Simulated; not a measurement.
# Ge4La4, PBEsol: a self-consistent calculation at fixed positions

Program: an electronic-structure code (development build), plane waves with its own PAW datasets. The cell is disordered. It was generated, and needn't be a real material.

## Input

Lengths are in Å, energies in eV and positions fractional. Keys for the starting density, mixing and convergence are left out.

```yaml
crystal:
  lattice:
    - [6.322122, 0.700965, 0.148493]
    - [1.47914, 6.060266, -1.207166]
    - [0.612057, -0.333222, 5.851834]
  atoms:
    - { symbol: Ge, position: [0.511109, 0.582871, 0.290546] }
    - { symbol: Ge, position: [0.750166, 0.169767, 0.170425] }
    - { symbol: Ge, position: [0.465458, 0.446168, 0.679815] }
    - { symbol: Ge, position: [0.158985, 0.845102, 0.028524] }
    - { symbol: La, position: [0.462537, 0.985907, 0.714707] }
    - { symbol: La, position: [0.028777, 0.846291, 0.525239] }
    - { symbol: La, position: [0.23343, 0.252953, 0.304388] }
    - { symbol: La, position: [0.883261, 0.430688, 0.85926] }
kpoints:
  mp_grid: { grid: [3, 3, 3], shift: [0.5, 0.5, 0.0] }
magnetization:
  spin_polarized: false
scf:
  occupations: { method: fermi_dirac }
  lower_state_search: "off"
hamiltonian:
  pseudopotentials: { kind: paw }
  xc: pbesol
basis:
  ecutwfc: 420
```

## Result

- Free energy: -41661.2561 eV per cell, -5207.6570 eV per atom (its zero depends on the PAW datasets)
- Energy extrapolated to zero smearing: -41661.1353 eV per cell
- Valence electrons: 100
- k-points at the start of the run: 14
- Spin: not polarised

Electrons near each atom are the smooth valence density's integral over a sphere (radii in Å: Ge 1.40, La 1.40). The spheres may overlap, only waves up to 11 Å⁻¹ are summed, and the values aren't ionic charges.

| Atom | Electrons |
|---|---|
| Ge 1 | 13.04 |
| Ge 2 | 12.96 |
| Ge 3 | 12.93 |
| Ge 4 | 12.99 |
| La 5 | 8.34 |
| La 6 | 8.35 |
| La 7 | 8.38 |
| La 8 | 8.28 |

Long-wave Fourier components of the smooth valence density, as its integral over the cell times exp(-iG·r), in electrons:

| h k l | d, Å | Re | Im |
|---|---|---|---|
| 1 0 0 | 5.869 | -11.0 | -5.94 |
| 0 1 0 | 5.761 | -4.30 | -2.68 |
| 0 0 1 | 5.624 | 2.49 | -6.21 |
| 1 1 0 | 5.178 | 31.0 | 0.48 |
| 0 1 -1 | 4.729 | 11.0 | 3.24 |
| 1 0 1 | 4.566 | 15.3 | 1.24 |
| 1 1 -1 | 3.935 | 8.63 | 6.30 |
| 1 1 1 | 3.695 | 4.92 | -16.6 |
| 1 0 -1 | 3.693 | 6.99 | 4.41 |
| 0 1 1 | 3.563 | 5.54 | -3.38 |
| 1 -1 0 | 3.513 | 3.91 | -7.63 |
| 1 -1 1 | 3.472 | -9.46 | -7.97 |
| 2 1 0 | 3.123 | -6.73 | 4.19 |
| 1 2 0 | 3.074 | -1.38 | 14.5 |

This state isn't known to be the ground state.
